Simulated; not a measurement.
# Tl3La, PBE: a self-consistent calculation at fixed positions

Program: an electronic-structure code (development build), plane waves with its own PAW datasets. The cell is a known structure type with other elements put in, at an estimated volume. It was generated, and needn't be a real material.

## Input

Lengths are in Å, energies in eV and positions fractional. Keys for the starting density, mixing and convergence are left out.

```yaml
crystal:
  lattice:
    - [4.792638, 0.0, 0.0]
    - [0.0, 4.792638, 0.0]
    - [0.0, 0.0, 4.792638]
  atoms:
    - { symbol: Tl, position: [0.0, 0.5, 0.5] }
    - { symbol: Tl, position: [0.5, 0.0, 0.5] }
    - { symbol: Tl, position: [0.5, 0.5, 0.0] }
    - { symbol: La, position: [0.0, 0.0, 0.0] }
kpoints:
  mp_grid: { grid: [4, 4, 4], shift: [0.0, 0.0, 0.0] }
magnetization:
  spin_polarized: false
scf:
  occupations: { method: gaussian, width: 0.1104 }
  lower_state_search: "off"
hamiltonian:
  pseudopotentials: { kind: paw }
  xc: pbe
basis:
  ecutwfc: 420
```

## Result

- Free energy: -40583.9406 eV per cell, -10145.9852 eV per atom (its zero depends on the PAW datasets)
- Energy extrapolated to zero smearing: -40583.9310 eV per cell
- Valence electrons: 50
- k-points at the start of the run: 10
- Spin: not polarised

Electrons near each atom are the smooth valence density's integral over a sphere (radii in Å: Tl 1.40, La 1.40). The spheres may overlap, only waves up to 11 Å⁻¹ are summed, and the values aren't ionic charges.

| Atom | Electrons |
|---|---|
| Tl 1 | 11.34 |
| Tl 2 | 11.34 |
| Tl 3 | 11.34 |
| La 4 | 8.23 |

Long-wave Fourier components of the smooth valence density, as its integral over the cell times exp(-iG·r), in electrons:

| h k l | d, Å | Re | Im |
|---|---|---|---|
| 0 0 1 | 4.793 | -2.83 | 0.00 |
| 0 1 0 | 4.793 | -2.83 | 0.00 |
| 1 0 0 | 4.793 | -2.83 | 0.00 |
| 0 1 1 | 3.389 | -3.06 | 0.00 |
| 0 1 -1 | 3.389 | -3.06 | 0.00 |
| 1 0 1 | 3.389 | -3.06 | 0.00 |
| 1 0 -1 | 3.389 | -3.06 | 0.00 |
| 1 1 0 | 3.389 | -3.06 | 0.00 |
| 1 -1 0 | 3.389 | -3.06 | 0.00 |
| 1 1 1 | 2.767 | 22.2 | 0.00 |
| 1 1 -1 | 2.767 | 22.2 | 0.00 |
| 1 -1 1 | 2.767 | 22.2 | 0.00 |
| 1 -1 -1 | 2.767 | 22.2 | 0.00 |
| 0 0 2 | 2.396 | 17.9 | 0.00 |

This state isn't known to be the ground state.
